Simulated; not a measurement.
# Ta2F6Co2Pt4Cr2, a composed functional: a self-consistent calculation at fixed positions

Program: an electronic-structure code (development build), plane waves with its own PAW datasets. The cell is a stack of two films. It was generated, and needn't be a real material.

## Input

Lengths are in Å, energies in eV and positions fractional. Keys for the starting density, mixing and convergence are left out.

```yaml
crystal:
  lattice:
    - [4.005515, 0.005486, -0.066148]
    - [-0.005434, -3.858942, -0.001493]
    - [-0.2819, 0.006424, 16.02378]
  atoms:
    - { symbol: Ta, position: [0.131628, 0.885835, 0.183231] }
    - { symbol: Ta, position: [0.129431, 0.891391, 0.424257] }
    - { symbol: F, position: [0.132131, 0.891199, 0.0613] }
    - { symbol: F, position: [0.119999, 0.88157, 0.310328] }
    - { symbol: F, position: [0.125293, 0.383381, 0.184972] }
    - { symbol: F, position: [0.098915, 0.398599, 0.4287] }
    - { symbol: F, position: [0.61181, 0.894107, 0.182917] }
    - { symbol: F, position: [0.608465, 0.888666, 0.423195] }
    - { symbol: Co, position: [0.518894, 0.125455, 0.683386] }
    - { symbol: Co, position: [0.538913, 0.12169, 0.907599] }
    - { symbol: Pt, position: [0.037604, 0.626164, 0.686085] }
    - { symbol: Pt, position: [0.032615, 0.6392, 0.908602] }
    - { symbol: Pt, position: [0.553344, 0.623218, 0.575259] }
    - { symbol: Pt, position: [0.534642, 0.633948, 0.792456] }
    - { symbol: Cr, position: [0.034834, 0.130441, 0.573515] }
    - { symbol: Cr, position: [0.029591, 0.130092, 0.800521] }
kpoints:
  mp_grid: { grid: [5, 5, 2], shift: [0.0, 0.5, 0.0] }
magnetization:
  spin_polarized: false
scf:
  occupations: { method: methfessel_paxton, width: 0.0135 }
  lower_state_search: "off"
hamiltonian:
  pseudopotentials: { kind: paw }
  xc:
    exchange: { pbe: { weight: 1.0, kappa: 1.108, mu: 0.1136 } }
    correlation: { pbe: { weight: 1.0, beta: 0.0849 } }
basis:
  ecutwfc: 420
```

## Result

- Free energy: -90533.3879 eV per cell, -5658.3367 eV per atom (its zero depends on the PAW datasets)
- Energy extrapolated to zero smearing: -90533.3879 eV per cell
- Valence electrons: 202
- k-points at the start of the run: 26
- Spin: not polarised

Electrons near each atom are the smooth valence density's integral over a sphere (radii in Å: Ta 1.40, F 0.96, Co 1.39, Pt 1.40, Cr 1.40). The spheres may overlap, only waves up to 11 Å⁻¹ are summed, and the values aren't ionic charges.

| Atom | Electrons |
|---|---|
| Ta 1 | 12.04 |
| Ta 2 | 12.18 |
| F 3 | 6.68 |
| F 4 | 6.87 |
| F 5 | 6.84 |
| F 6 | 6.84 |
| F 7 | 6.79 |
| F 8 | 6.80 |
| Co 9 | 16.78 |
| Co 10 | 16.36 |
| Pt 11 | 17.17 |
| Pt 12 | 16.84 |
| Pt 13 | 17.01 |
| Pt 14 | 17.17 |
| Cr 15 | 13.35 |
| Cr 16 | 13.43 |

Long-wave Fourier components of the smooth valence density, as its integral over the cell times exp(-iG·r), in electrons:

| h k l | d, Å | Re | Im |
|---|---|---|---|
| 0 0 1 | 16.017 | -12.9 | 49.6 |
| 0 0 2 | 8.008 | -18.2 | -0.17 |
| 0 0 3 | 5.339 | -18.6 | 10.6 |
| 0 0 4 | 4.004 | -25.6 | 30.2 |
| 1 0 0 | 4.004 | 14.0 | -19.0 |
| 1 0 -1 | 3.916 | 15.5 | 17.3 |
| 0 1 0 | 3.859 | 20.9 | 21.5 |
| 1 0 1 | 3.853 | -14.2 | -18.2 |
| 0 1 -1 | 3.752 | -7.67 | 14.3 |
| 0 1 1 | 3.751 | 12.8 | -16.1 |
| 1 0 -2 | 3.631 | 2.61 | -0.48 |
| 1 0 2 | 3.533 | 0.89 | 4.63 |
| 0 1 -2 | 3.478 | 0.97 | -3.76 |
| 0 1 2 | 3.475 | -0.93 | 1.09 |

This state isn't known to be the ground state.
